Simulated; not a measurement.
# Sn2Cu2, PBE: a self-consistent calculation at fixed positions

Program: an electronic-structure code (development build), plane waves with its own PAW datasets. The cell is a crystal's, with a point defect. It was generated, and needn't be a real material.

## Input

Lengths are in Å, energies in eV and positions fractional. Keys for the starting density, mixing and convergence are left out.

```yaml
crystal:
  lattice:
    - [4.207468, 0.001224, -0.000948]
    - [-2.102674, 3.641283, 0.001635]
    - [-0.001151, 0.001627, 5.105461]
  atoms:
    - { symbol: Sn, position: [0.008284, 0.037026, 0.974521] }
    - { symbol: Cu, position: [0.922103, 0.921189, 0.563151] }
    - { symbol: Sn, position: [0.41029, 0.680524, 0.278414] }
    - { symbol: Cu, position: [0.684675, 0.332791, 0.740282] }
kpoints:
  mp_grid: { grid: [5, 5, 4], shift: [0.5, 0.0, 0.5] }
magnetization:
  spin_polarized: false
scf:
  occupations: { method: fermi_dirac }
  lower_state_search: "off"
hamiltonian:
  pseudopotentials: { kind: paw }
  xc: pbe
basis:
  ecutwfc: 420
```

## Result

- Free energy: -25296.3943 eV per cell, -6324.0986 eV per atom (its zero depends on the PAW datasets)
- Energy extrapolated to zero smearing: -25296.3744 eV per cell
- Valence electrons: 66
- k-points at the start of the run: 50
- Spin: not polarised

Electrons near each atom are the smooth valence density's integral over a sphere (radii in Å: Sn 1.40, Cu 1.40). The spheres may overlap, only waves up to 11 Å⁻¹ are summed, and the values aren't ionic charges.

| Atom | Electrons |
|---|---|
| Sn 1 | 12.66 |
| Cu 2 | 19.02 |
| Sn 3 | 12.35 |
| Cu 4 | 18.50 |

Long-wave Fourier components of the smooth valence density, as its integral over the cell times exp(-iG·r), in electrons:

| h k l | d, Å | Re | Im |
|---|---|---|---|
| 0 0 1 | 5.106 | -7.74 | 14.5 |
| 1 0 0 | 3.644 | 9.05 | 16.3 |
| 1 -1 0 | 3.642 | 14.4 | -1.61 |
| 0 1 0 | 3.642 | 11.2 | 0.23 |
| 1 0 -1 | 2.966 | 17.8 | -13.9 |
| 1 -1 -1 | 2.966 | -24.0 | 1.55 |
| 1 0 1 | 2.966 | -22.3 | 0.39 |
| 0 1 1 | 2.966 | 14.4 | -6.37 |
| 1 -1 1 | 2.964 | 14.4 | 0.03 |
| 0 1 -1 | 2.964 | -20.3 | -11.1 |
| 0 0 2 | 2.553 | -3.92 | -6.60 |
| 2 -1 0 | 2.104 | 31.0 | -0.76 |
| 1 1 0 | 2.103 | 28.2 | 3.99 |
| 1 -2 0 | 2.102 | 32.5 | -6.55 |

This state isn't known to be the ground state.
